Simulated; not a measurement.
# VRb3O4, PBE: a self-consistent calculation at fixed positions

Program: an electronic-structure code (development build), plane waves with its own PAW datasets. The cell is a known structure type with other elements put in, at an estimated volume. It was generated, and needn't be a real material.

## Input

Lengths are in Å, energies in eV and positions fractional. Keys for the starting density, mixing and convergence are left out.

```yaml
crystal:
  lattice:
    - [-3.080951, 3.080951, 4.213578]
    - [3.080951, -3.080951, 4.213578]
    - [3.080951, 3.080951, -4.213578]
  atoms:
    - { symbol: V, position: [0.0, 0.0, 0.0] }
    - { symbol: Rb, position: [0.75, 0.25, 0.5] }
    - { symbol: Rb, position: [0.25, 0.75, 0.5] }
    - { symbol: O, position: [0.2653, 0.2653, 0.3406] }
    - { symbol: O, position: [0.7347, 0.0753, 0.0] }
    - { symbol: O, position: [0.9247, 0.9247, 0.6594] }
    - { symbol: O, position: [0.0753, 0.7347, 0.0] }
    - { symbol: Rb, position: [0.5, 0.5, 0.0] }
kpoints:
  mp_grid: { grid: [4, 4, 4], shift: [0.5, 0.5, 0.5] }
magnetization:
  spin_polarized: false
scf:
  occupations: { method: cold, width: 0.0289 }
  lower_state_search: "off"
hamiltonian:
  pseudopotentials: { kind: paw }
  xc: pbe
basis:
  ecutwfc: 420
```

## Result

- Free energy: -14990.4247 eV per cell, -1873.8031 eV per atom (its zero depends on the PAW datasets)
- Energy extrapolated to zero smearing: -14990.4247 eV per cell
- Valence electrons: 64
- k-points at the start of the run: 11
- Spin: not polarised

Electrons near each atom are the smooth valence density's integral over a sphere (radii in Å: V 1.40, Rb 1.40, O 0.95). The spheres may overlap, only waves up to 11 Å⁻¹ are summed, and the values aren't ionic charges.

| Atom | Electrons |
|---|---|
| V 1 | 15.27 |
| Rb 2 | 7.54 |
| Rb 3 | 7.54 |
| O 4 | 5.73 |
| O 5 | 5.73 |
| O 6 | 5.73 |
| O 7 | 5.73 |
| Rb 8 | 7.45 |

Long-wave Fourier components of the smooth valence density, as the integral over the cell of the density times exp(-iG·r), in electrons:

| h k l | d, Å | Re | Im |
|---|---|---|---|
| 0 1 0 | 4.974 | 13.0 | 0.00 |
| 0 1 -1 | 4.974 | 13.0 | 0.00 |
| 1 0 0 | 4.974 | 13.0 | 0.00 |
| 1 0 -1 | 4.974 | 13.0 | 0.00 |
| 0 0 1 | 4.357 | 8.90 | 0.00 |
| 1 -1 0 | 4.357 | 8.90 | 0.00 |
| 1 1 -1 | 4.214 | 11.8 | 0.00 |
| 1 -1 1 | 3.081 | 11.3 | 0.00 |
| 1 -1 -1 | 3.081 | 11.3 | 0.00 |
| 0 2 -1 | 3.029 | 22.5 | -13.2 |
| 1 1 0 | 3.029 | 22.5 | 13.2 |
| 1 1 -2 | 3.029 | 22.5 | 13.2 |
| 2 0 -1 | 3.029 | 22.5 | -13.2 |
| 0 1 1 | 2.619 | 0.40 | 6.86 |

This state isn't known to be the ground state.
